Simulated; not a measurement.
# ZrOsGa2O7, RPBE: a self-consistent calculation at fixed positions

Program: an electronic-structure code (development build), plane waves with its own PAW datasets. The cell is a known structure type with other elements put in, then strained and with its atoms displaced. It was generated, and needn't be a real material.

## Input

Lengths are in Å, energies in eV and positions fractional. Keys for the starting density, mixing and convergence are left out.

```yaml
crystal:
  lattice:
    - [3.376659, 4.353849, 0.00216]
    - [3.300232, -4.293371, 0.007799]
    - [0.918526, 0.011368, -4.6623]
  atoms:
    - { symbol: Zr, position: [0.277894, 0.698126, 0.496977] }
    - { symbol: Os, position: [0.7084, 0.274704, 0.506451] }
    - { symbol: Ga, position: [0.188258, 0.20215, 0.059702] }
    - { symbol: Ga, position: [0.775409, 0.808452, 0.90693] }
    - { symbol: O, position: [0.912285, 0.045412, 0.005005] }
    - { symbol: O, position: [0.383772, 0.392851, 0.758895] }
    - { symbol: O, position: [0.647384, 0.633739, 0.233089] }
    - { symbol: O, position: [0.344625, 0.036046, 0.243468] }
    - { symbol: O, position: [0.938475, 0.66609, 0.732066] }
    - { symbol: O, position: [0.117914, 0.393692, 0.286606] }
    - { symbol: O, position: [0.583966, 0.895853, 0.72335] }
kpoints:
  mp_grid: { grid: [4, 4, 4], shift: [0.5, 0.5, 0.5] }
magnetization:
  spin_polarized: false
scf:
  occupations: { method: fermi_dirac }
  lower_state_search: "off"
hamiltonian:
  pseudopotentials: { kind: paw }
  xc: rpbe
basis:
  ecutwfc: 420
```

## Result

- Free energy: -27139.6560 eV per cell, -2467.2415 eV per atom (its zero depends on the PAW datasets)
- Energy extrapolated to zero smearing: -27139.5071 eV per cell
- Valence electrons: 96
- k-points at the start of the run: 32
- Spin: not polarised

Electrons near each atom are the smooth valence density's integral over a sphere (radii in Å: Zr 1.40, Os 1.40, Ga 1.40, O 0.95). The spheres may overlap, only waves up to 11 Å⁻¹ are summed, and the values aren't ionic charges.

| Atom | Electrons |
|---|---|
| Zr 1 | 10.29 |
| Os 2 | 14.17 |
| Ga 3 | 15.65 |
| Ga 4 | 17.35 |
| O 5 | 6.22 |
| O 6 | 5.75 |
| O 7 | 5.72 |
| O 8 | 5.85 |
| O 9 | 5.94 |
| O 10 | 5.83 |
| O 11 | 5.91 |

Long-wave Fourier components of the smooth valence density, as its integral over the cell times exp(-iG·r), in electrons:

| h k l | d, Å | Re | Im |
|---|---|---|---|
| 1 0 0 | 5.266 | -0.32 | 4.52 |
| 0 1 0 | 5.179 | 2.36 | -1.90 |
| 0 0 1 | 4.664 | 2.22 | 2.16 |
| 1 -1 0 | 4.323 | 11.7 | 5.93 |
| 1 0 1 | 3.796 | -1.88 | -2.53 |
| 0 1 1 | 3.759 | 2.02 | 1.46 |
| 1 1 0 | 3.276 | -11.6 | 1.46 |
| 1 0 -1 | 3.250 | 23.9 | 1.19 |
| 0 1 -1 | 3.232 | 25.5 | 0.47 |
| 1 -1 1 | 3.173 | 33.8 | 6.50 |
| 1 -1 -1 | 3.168 | 35.0 | 3.84 |
| 1 1 1 | 2.961 | -39.2 | -3.09 |
| 2 -1 0 | 2.655 | 7.55 | 2.16 |
| 2 0 0 | 2.633 | -20.4 | -2.48 |

This state isn't known to be the ground state.
